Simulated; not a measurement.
# SnLi3, r2SCAN: a self-consistent calculation at fixed positions

Program: an electronic-structure code (development build), plane waves with its own PAW datasets. The cell is a known structure type with other elements put in, then strained and with its atoms displaced. It was generated, and needn't be a real material.

## Input

Lengths are in Å, energies in eV and positions fractional. Keys for the starting density, mixing and convergence are left out.

```yaml
crystal:
  lattice:
    - [3.856257, -0.037593, 0.076372]
    - [-0.037593, 3.858549, -0.058868]
    - [0.076372, -0.058868, 3.877944]
  atoms:
    - { symbol: Sn, position: [0.00305, 0.003323, 0.98965] }
    - { symbol: Li, position: [0.991313, 0.505569, 0.490315] }
    - { symbol: Li, position: [0.501498, 0.002404, 0.4839] }
    - { symbol: Li, position: [0.499036, 0.504627, 0.008775] }
kpoints:
  mp_grid: { grid: [5, 5, 5], shift: [0.0, 0.5, 0.0] }
magnetization:
  spin_polarized: false
scf:
  occupations: { method: fermi_dirac }
  lower_state_search: "off"
hamiltonian:
  pseudopotentials: { kind: paw }
  xc: r2scan
basis:
  ecutwfc: 500
```

## Result

- Free energy: -6654.7134 eV per cell, -1663.6783 eV per atom (its zero depends on the PAW datasets)
- Energy extrapolated to zero smearing: -6654.6940 eV per cell
- Valence electrons: 23
- k-points at the start of the run: 63
- Spin: not polarised

Electrons near each atom are the smooth valence density's integral over a sphere (radii in Å: Sn 1.40, Li 1.40). The spheres may overlap, only waves up to 11 Å⁻¹ are summed, and the values aren't ionic charges.

| Atom | Electrons |
|---|---|
| Sn 1 | 12.41 |
| Li 2 | 2.98 |
| Li 3 | 2.98 |
| Li 4 | 2.98 |

Long-wave Fourier components of the smooth valence density, as its integral over the cell times exp(-iG·r), in electrons:

| h k l | d, Å | Re | Im |
|---|---|---|---|
| 0 0 1 | 3.874 | 7.72 | 0.18 |
| 0 1 0 | 3.857 | 7.72 | -0.10 |
| 1 0 0 | 3.853 | 7.70 | -0.07 |
| 1 0 1 | 2.787 | 5.82 | 0.39 |
| 0 1 -1 | 2.775 | 5.78 | -0.66 |
| 1 -1 0 | 2.752 | 5.75 | -0.09 |
| 1 1 0 | 2.701 | 5.60 | -0.32 |
| 0 1 1 | 2.693 | 5.59 | 0.36 |
| 1 0 -1 | 2.680 | 5.50 | -0.90 |
| 1 -1 1 | 2.297 | 10.9 | 0.79 |
| 1 1 1 | 2.222 | 10.6 | 0.27 |
| 1 1 -1 | 2.209 | 10.5 | -0.83 |
| 1 -1 -1 | 2.193 | 10.4 | -0.34 |
| 0 0 2 | 1.937 | 9.26 | 0.95 |

This state isn't known to be the ground state.
